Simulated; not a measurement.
# CoBrO2, a composed functional: a self-consistent calculation at fixed positions

Program: an electronic-structure code (development build), plane waves with its own PAW datasets. The cell is a known structure type with other elements put in, at an estimated volume. It was generated, and needn't be a real material.

## Input

Lengths are in Å, energies in eV and positions fractional. Keys for the starting density, mixing and convergence are left out.

```yaml
crystal:
  lattice:
    - [1.58620145, 2.74738124, 0.0]
    - [-1.58620145, 2.74738124, 0.0]
    - [0.0, -1.83158415, 5.77812832]
  atoms:
    - { symbol: Co, position: [0.5, 0.5, 0.5], spin: 3.0 }
    - { symbol: Br, position: [0.0, 0.0, 0.0], spin: 0.0 }
    - { symbol: O, position: [0.235, 0.235, 0.705], spin: 0.0 }
    - { symbol: O, position: [0.765, 0.765, 0.295], spin: 0.0 }
kpoints:
  mp_grid: { grid: [4, 4, 2], shift: [0, 0, 0] }
magnetization:
  spin_polarized: true
scf:
  occupations: { method: fermi_dirac }
hamiltonian:
  pseudopotentials: { kind: paw }
  xc:
    exchange: pbe
    correlation: pbe
    exx: [{ coeff: 0.167, omega: 0.827 }, { coeff: 0.03 }]
basis:
  ecutwfc: 420
```

## Result

The hybrid ran on the mesh above. Its free energy and density were then corrected to a 7×7×3 mesh, by adding the change that a PBE run showed between the two meshes.

- Free energy: -9037.3561 eV per cell, -2259.3390 eV per atom (its zero depends on the PAW datasets)
- Valence electrons: 36
- k-points at the start of the run: 14
- Spin: collinear
- Total spin moment of the cell: about 0.1 μB

Electrons near each atom are the smooth valence density's integral over a sphere (radii in Å: Co 1.39, Br 1.40, O 0.95). The spheres may overlap, only waves up to 11 Å⁻¹ are summed, and the values aren't ionic charges. The spin moments are the program's own, from other spheres that don't overlap.

| Atom | Electrons | Spin moment, μB |
|---|---|---|
| Co 1 | 16.19 | 2.44 |
| Br 2 | 5.74 | -0.88 |
| O 3 | 5.49 | -0.39 |
| O 4 | 5.49 | -0.39 |

Long-wave Fourier components of the smooth valence density, as its integral over the cell times exp(-iG·r), in electrons:

| h k l | d, Å | Re | Im |
|---|---|---|---|
| 0 0 1 | 5.778 | -13.0 | 0.00 |
| 0 0 2 | 2.889 | 7.51 | 0.00 |
| 0 1 0 | 2.713 | -8.76 | 0.00 |
| 1 0 0 | 2.713 | -8.76 | 0.00 |
| 1 1 -1 | 2.713 | -8.78 | 0.00 |
| 0 1 -1 | 2.619 | 5.76 | 0.00 |
| 1 0 -1 | 2.619 | 5.76 | 0.00 |
| 1 1 0 | 2.619 | 5.72 | 0.00 |
| 0 1 1 | 2.320 | 18.7 | 0.00 |
| 1 0 1 | 2.320 | 18.7 | 0.00 |
| 1 1 -2 | 2.320 | 18.7 | 0.00 |
| 0 1 -2 | 2.153 | -6.14 | 0.00 |
| 1 0 -2 | 2.153 | -6.14 | 0.00 |
| 1 1 1 | 2.153 | -6.18 | 0.00 |

This state isn't known to be the ground state.
